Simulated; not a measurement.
# H8Pt2Na4, PBE: a self-consistent calculation at fixed positions

Program: an electronic-structure code (development build), plane waves with its own PAW datasets. The cell is strained, with displaced atoms. It was generated, and needn't be a real material.

## Input

Lengths are in Å, energies in eV and positions fractional. Keys for the starting density, mixing and convergence are left out.

```yaml
crystal:
  lattice:
    - [0.001342, 5.263756, 6.789648]
    - [2.62493, -2.629078, 3.393174]
    - [2.629142, 2.631855, -3.394286]
  atoms:
    - { symbol: H, position: [0.11814, 0.149946, 0.368347] }
    - { symbol: H, position: [0.608792, 0.604682, 0.820953] }
    - { symbol: H, position: [0.082317, 0.709728, 0.901339] }
    - { symbol: H, position: [0.59858, 0.231895, 0.432374] }
    - { symbol: H, position: [0.404287, 0.376819, 0.155645] }
    - { symbol: H, position: [0.897295, 0.936061, 0.676763] }
    - { symbol: H, position: [0.370997, 0.832089, 0.576409] }
    - { symbol: H, position: [0.877414, 0.327214, 0.12026] }
    - { symbol: Pt, position: [0.016002, 0.997272, 0.993257] }
    - { symbol: Pt, position: [0.466481, 0.530023, 0.501162] }
    - { symbol: Na, position: [0.377845, 0.836957, 0.140238] }
    - { symbol: Na, position: [0.888394, 0.387132, 0.660557] }
    - { symbol: Na, position: [0.120235, 0.600837, 0.369508] }
    - { symbol: Na, position: [0.619335, 0.105163, 0.859626] }
kpoints:
  mp_grid: { grid: [2, 4, 4], shift: [0.0, 0.5, 0.0] }
magnetization:
  spin_polarized: false
scf:
  occupations: { method: fermi_dirac }
  lower_state_search: "off"
hamiltonian:
  pseudopotentials: { kind: paw }
  xc: pbe
basis:
  ecutwfc: 420
```

## Result

- Free energy: -31121.4468 eV per cell, -2222.9605 eV per atom (its zero depends on the PAW datasets)
- Energy extrapolated to zero smearing: -31121.4467 eV per cell
- Valence electrons: 80
- k-points at the start of the run: 16
- Spin: not polarised

Electrons near each atom are the smooth valence density's integral over a sphere (radii in Å: H 0.66, Pt 1.40, Na 1.40). The spheres may overlap, only waves up to 11 Å⁻¹ are summed, and the values aren't ionic charges.

| Atom | Electrons |
|---|---|
| H 1 | 0.65 |
| H 2 | 0.66 |
| H 3 | 1.03 |
| H 4 | 0.72 |
| H 5 | 0.75 |
| H 6 | 0.71 |
| H 7 | 0.83 |
| H 8 | 0.67 |
| Pt 9 | 17.54 |
| Pt 10 | 17.55 |
| Na 11 | 8.33 |
| Na 12 | 8.25 |
| Na 13 | 8.32 |
| Na 14 | 8.23 |

Long-wave Fourier components of the smooth valence density, as its integral over the cell times exp(-iG·r), in electrons:

| h k l | d, Å | Re | Im |
|---|---|---|---|
| 1 0 0 | 8.320 | 0.63 | -5.67 |
| 0 0 1 | 4.444 | 0.07 | 1.66 |
| 0 1 0 | 4.440 | -1.77 | 3.93 |
| 2 0 0 | 4.160 | 29.9 | 2.91 |
| 0 1 -1 | 4.158 | 26.0 | -3.39 |
| 1 1 -1 | 4.157 | 1.44 | -0.92 |
| 1 0 -1 | 4.156 | 30.5 | 1.29 |
| 1 1 0 | 4.154 | 27.2 | -1.01 |
| 1 0 1 | 3.720 | -2.74 | 3.95 |
| 1 -1 0 | 3.716 | -3.43 | 6.32 |
| 1 -1 1 | 3.396 | 2.20 | -5.56 |
| 2 1 -1 | 3.394 | 2.12 | -3.82 |
| 2 1 0 | 3.261 | -2.35 | -6.46 |
| 2 0 -1 | 3.261 | 0.31 | -7.31 |

This state isn't known to be the ground state.
